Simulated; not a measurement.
# SrIrO3, HSE06: a self-consistent calculation at fixed positions

Program: an electronic-structure code (development build), plane waves with its own PAW datasets. The cell is a known structure type with other elements put in, at an estimated volume. It was generated, and needn't be a real material.

## Input

Lengths are in Å, energies in eV and positions fractional. Keys for the starting density, mixing and convergence are left out.

```yaml
crystal:
  lattice:
    - [3.866975, 0.0, 0.0]
    - [0.0, 3.866975, 0.0]
    - [0.0, 0.0, 3.866975]
  atoms:
    - { symbol: Sr, position: [0.0, 0.0, 0.0] }
    - { symbol: Ir, position: [0.5, 0.5, 0.5], spin: 1.0 }
    - { symbol: O, position: [0.5, 0.5, 0.0] }
    - { symbol: O, position: [0.0, 0.5, 0.5] }
    - { symbol: O, position: [0.5, 0.0, 0.5] }
kpoints:
  mp_grid: { grid: [5, 5, 5], shift: [0, 0, 0] }
magnetization:
  spin_polarized: true
scf:
  occupations: { method: fermi_dirac }
hamiltonian:
  pseudopotentials: { kind: paw }
  xc: hse06
basis:
  ecutwfc: 420
```

## Result

- Free energy: -17185.0450 eV per cell, -3437.0090 eV per atom (its zero depends on the PAW datasets)
- Energy extrapolated to zero smearing: -17185.0151 eV per cell
- Valence electrons: 45
- k-points at the start of the run: 10
- Spin: collinear, with every site's spin moment under 0.01 μB

Electrons near each atom are the smooth valence density's integral over a sphere (radii in Å: Sr 1.40, Ir 1.40, O 0.95). The spheres may overlap, only waves up to 11 Å⁻¹ are summed, and the values aren't ionic charges.

| Atom | Electrons |
|---|---|
| Sr 1 | 8.05 |
| Ir 2 | 16.96 |
| O 3 | 5.86 |
| O 4 | 5.86 |
| O 5 | 5.86 |

Long-wave Fourier components of the smooth valence density, as its integral over the cell times exp(-iG·r), in electrons:

| h k l | d, Å | Re | Im |
|---|---|---|---|
| 0 0 1 | 3.867 | -11.0 | 0.00 |
| 0 1 0 | 3.867 | -11.0 | 0.00 |
| 1 0 0 | 3.867 | -11.0 | 0.00 |
| 0 1 1 | 2.734 | 8.71 | 0.00 |
| 0 1 -1 | 2.734 | 8.71 | 0.00 |
| 1 0 1 | 2.734 | 8.71 | 0.00 |
| 1 0 -1 | 2.734 | 8.71 | 0.00 |
| 1 1 0 | 2.734 | 8.71 | 0.00 |
| 1 -1 0 | 2.734 | 8.71 | 0.00 |
| 1 1 1 | 2.233 | 6.58 | 0.00 |
| 1 1 -1 | 2.233 | 6.58 | 0.00 |
| 1 -1 1 | 2.233 | 6.58 | 0.00 |
| 1 -1 -1 | 2.233 | 6.58 | 0.00 |
| 0 0 2 | 1.933 | 16.0 | 0.00 |

A later search on this cell and these settings reached a state 20 meV per atom lower, so the state above isn't the ground state.
